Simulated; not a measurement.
# Nd2Cr2As2O2, r2SCAN: a self-consistent calculation at fixed positions

Program: an electronic-structure code (development build), plane waves with its own PAW datasets. The cell matches entry 4336804 of the Crystallography Open Database, at 0.992 times its volume per atom.

## Input

Lengths are in Å, energies in eV and positions fractional. Keys for the starting density, mixing and convergence are left out.

```yaml
crystal:
  lattice:
    - [3.959467, 0.0, 0.0]
    - [0.0, 3.959467, 0.0]
    - [0.0, 0.0, 8.852451]
  atoms:
    - { symbol: Nd, position: [0.25, 0.25, 0.1346] }
    - { symbol: Nd, position: [0.75, 0.75, 0.8654] }
    - { symbol: Cr, position: [0.75, 0.25, 0.5] }
    - { symbol: Cr, position: [0.25, 0.75, 0.5] }
    - { symbol: As, position: [0.25, 0.25, 0.6688] }
    - { symbol: As, position: [0.75, 0.75, 0.3312] }
    - { symbol: O, position: [0.75, 0.25, 0.0] }
    - { symbol: O, position: [0.25, 0.75, 0.0] }
kpoints:
  mp_grid: { grid: [5, 5, 2], shift: [0.5, 0.5, 0.5] }
magnetization:
  spin_polarized: false
scf:
  occupations: { method: fermi_dirac, width: 0.1018 }
  lower_state_search: standard
hamiltonian:
  pseudopotentials: { kind: paw }
  xc: r2scan
basis:
  ecutwfc: 500
```

## Result

- Free energy: -32325.6129 eV per cell, -4040.7016 eV per atom (its zero depends on the PAW datasets)
- Energy extrapolated to zero smearing: -32325.2157 eV per cell
- Valence electrons: 98
- k-points at the start of the run: 25 (the crystal's symmetry wasn't imposed)
- Spin: not polarised

Electrons near each atom are the smooth valence density's integral over a sphere (radii in Å: Nd 1.40, Cr 1.40, As 1.40, O 0.95). The spheres may overlap, only waves up to 11 Å⁻¹ are summed, and the values aren't ionic charges.

| Atom | Electrons |
|---|---|
| Nd 1 | 11.58 |
| Nd 2 | 11.58 |
| Cr 3 | 13.43 |
| Cr 4 | 13.43 |
| As 5 | 14.35 |
| As 6 | 14.35 |
| O 7 | 5.75 |
| O 8 | 5.75 |

Long-wave Fourier components of the smooth valence density, as its integral over the cell times exp(-iG·r), in electrons:

| h k l | d, Å | Re | Im |
|---|---|---|---|
| 0 0 1 | 8.852 | -12.1 | 0.00 |
| 0 0 2 | 4.426 | 18.4 | 0.00 |
| 0 1 1 | 3.614 | 7.66 | 0.00 |
| 0 1 -1 | 3.614 | -7.69 | 0.00 |
| 1 0 1 | 3.614 | 7.66 | 0.00 |
| 1 0 -1 | 3.614 | -7.69 | 0.00 |
| 0 1 2 | 2.951 | -29.7 | 0.00 |
| 0 1 -2 | 2.951 | 29.7 | 0.00 |
| 1 0 2 | 2.951 | -29.7 | 0.00 |
| 1 0 -2 | 2.951 | 29.7 | 0.00 |
| 0 0 3 | 2.951 | -0.08 | 0.00 |
| 1 1 0 | 2.800 | -4.66 | 0.00 |
| 1 -1 0 | 2.800 | 4.66 | 0.00 |
| 1 1 1 | 2.669 | -7.12 | 0.00 |

This state isn't known to be the ground state.
